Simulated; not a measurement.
# RbAl4As3, r2SCAN: a self-consistent calculation at fixed positions

Program: an electronic-structure code (development build), plane waves with its own PAW datasets. The cell is a known structure type with other elements put in, at an estimated volume. It was generated, and needn't be a real material.

## Input

Lengths are in Å, energies in eV and positions fractional. Keys for the starting density, mixing and convergence are left out.

```yaml
crystal:
  lattice:
    - [4.193091, 0.0, 0.0]
    - [-2.096546, 3.631326, 0.0]
    - [-2.096546, 1.210442, 11.538993]
  atoms:
    - { symbol: Rb, position: [0.5, 0.5, 0.5] }
    - { symbol: Al, position: [0.08647, 0.91353, 0.25941] }
    - { symbol: Al, position: [0.91353, 0.08647, 0.74059] }
    - { symbol: Al, position: [0.30242, 0.69758, 0.90726] }
    - { symbol: Al, position: [0.69758, 0.30242, 0.09274] }
    - { symbol: As, position: [0.231, 0.769, 0.693] }
    - { symbol: As, position: [0.769, 0.231, 0.307] }
    - { symbol: As, position: [0.0, 0.0, 0.0] }
kpoints:
  mp_grid: { grid: [5, 5, 2], shift: [0.5, 0.5, 0.5] }
magnetization:
  spin_polarized: false
scf:
  occupations: { method: fermi_dirac, width: 0.0256 }
  lower_state_search: "off"
hamiltonian:
  pseudopotentials: { kind: paw }
  xc: r2scan
basis:
  ecutwfc: 500
```

## Result

- Free energy: -20033.3978 eV per cell, -2504.1747 eV per atom (its zero depends on the PAW datasets)
- Energy extrapolated to zero smearing: -20033.3905 eV per cell
- Valence electrons: 66
- k-points at the start of the run: 15
- Spin: not polarised

Electrons near each atom are the smooth valence density's integral over a sphere (radii in Å: Rb 1.40, Al 1.40, As 1.40). The spheres may overlap, only waves up to 11 Å⁻¹ are summed, and the values aren't ionic charges.

| Atom | Electrons |
|---|---|
| Rb 1 | 7.54 |
| Al 2 | 2.10 |
| Al 3 | 2.10 |
| Al 4 | 2.08 |
| Al 5 | 2.08 |
| As 6 | 14.34 |
| As 7 | 14.34 |
| As 8 | 14.22 |

Long-wave Fourier components of the smooth valence density, as its integral over the cell times exp(-iG·r), in electrons:

| h k l | d, Å | Re | Im |
|---|---|---|---|
| 0 0 1 | 11.539 | 0.12 | 0.00 |
| 0 0 2 | 5.769 | -2.00 | 0.00 |
| 0 0 3 | 3.846 | 26.7 | 0.00 |
| 0 1 0 | 3.611 | 9.77 | 0.00 |
| 1 -1 -1 | 3.611 | 9.78 | 0.00 |
| 1 0 0 | 3.611 | 9.77 | 0.00 |
| 0 1 1 | 3.554 | -6.10 | 0.00 |
| 1 -1 0 | 3.554 | -6.25 | 0.00 |
| 1 0 -1 | 3.554 | -6.10 | 0.00 |
| 0 1 -1 | 3.349 | 34.3 | 0.00 |
| 1 -1 -2 | 3.349 | 34.3 | 0.00 |
| 1 0 1 | 3.349 | 34.3 | 0.00 |
| 0 1 2 | 3.216 | 15.5 | 0.00 |
| 1 -1 1 | 3.216 | 15.4 | 0.00 |

This state isn't known to be the ground state.
